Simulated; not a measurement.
# GdH2F3, PBE: a self-consistent calculation at fixed positions

Program: an electronic-structure code (development build), plane waves with its own PAW datasets. The system is an isolated atom, molecule or cluster in a periodic box.

## Input

Lengths are in Å, energies in eV and positions fractional. Keys for the starting density, mixing and convergence are left out.

```yaml
crystal:
  lattice:
    - [13.443392, 0.0, 0.0]
    - [0.0, 13.418672, 0.0]
    - [0.0, 0.0, 13.981184]
  atoms:
    - { symbol: Gd, position: [0.499122239, 0.491582969, 0.499858398] }
    - { symbol: H, position: [0.616108469, 0.615401262, 0.494119915] }
    - { symbol: H, position: [0.401969439, 0.47518586, 0.63087502] }
    - { symbol: F, position: [0.478380359, 0.386669248, 0.36912498] }
    - { symbol: F, position: [0.615599087, 0.384598738, 0.564414244] }
    - { symbol: F, position: [0.383891531, 0.599814301, 0.432668836] }
kpoints:
  mp_grid: { grid: [1, 1, 1], shift: [0.0, 0.0, 0.0] }
magnetization:
  spin_polarized: false
scf:
  occupations: { method: fermi_dirac }
  lower_state_search: "off"
hamiltonian:
  pseudopotentials: { kind: paw }
  xc: pbe
basis:
  ecutwfc: 420
```

## Result

- Free energy: -11779.0895 eV per cell, -1963.1816 eV per atom (its zero depends on the PAW datasets)
- Energy extrapolated to zero smearing: -11778.6996 eV per cell
- Valence electrons: 41
- k-points at the start of the run: 1
- Spin: not polarised

Electrons near each atom are the smooth valence density's integral over a sphere (radii in Å: Gd 1.40, H 0.66, F 0.96). The spheres may overlap, only waves up to 11 Å⁻¹ are summed, and the values aren't ionic charges.

| Atom | Electrons |
|---|---|
| Gd 1 | 15.59 |
| H 2 | 0.50 |
| H 3 | 0.50 |
| F 4 | 6.54 |
| F 5 | 6.54 |
| F 6 | 6.54 |

Long-wave Fourier components of the smooth valence density, as its integral over the cell times exp(-iG·r), in electrons:

| h k l | d, Å | Re | Im |
|---|---|---|---|
| 0 0 1 | 13.981 | -36.3 | -4.73 |
| 1 0 0 | 13.443 | -35.9 | -1.00 |
| 0 1 0 | 13.419 | -34.9 | -5.63 |
| 1 0 1 | 9.691 | 27.7 | 5.16 |
| 1 0 -1 | 9.691 | 35.9 | -4.24 |
| 0 1 1 | 9.681 | 31.5 | 7.52 |
| 0 1 -1 | 9.681 | 30.9 | 0.45 |
| 1 1 0 | 9.497 | 35.7 | 6.69 |
| 1 -1 0 | 9.497 | 26.1 | -4.31 |
| 1 1 1 | 7.856 | -28.5 | -7.62 |
| 1 1 -1 | 7.856 | -35.7 | -1.63 |
| 1 -1 1 | 7.856 | -20.7 | -0.81 |
| 1 -1 -1 | 7.856 | -25.7 | 7.20 |
| 0 0 2 | 6.991 | 25.0 | 6.21 |

This state isn't known to be the ground state.
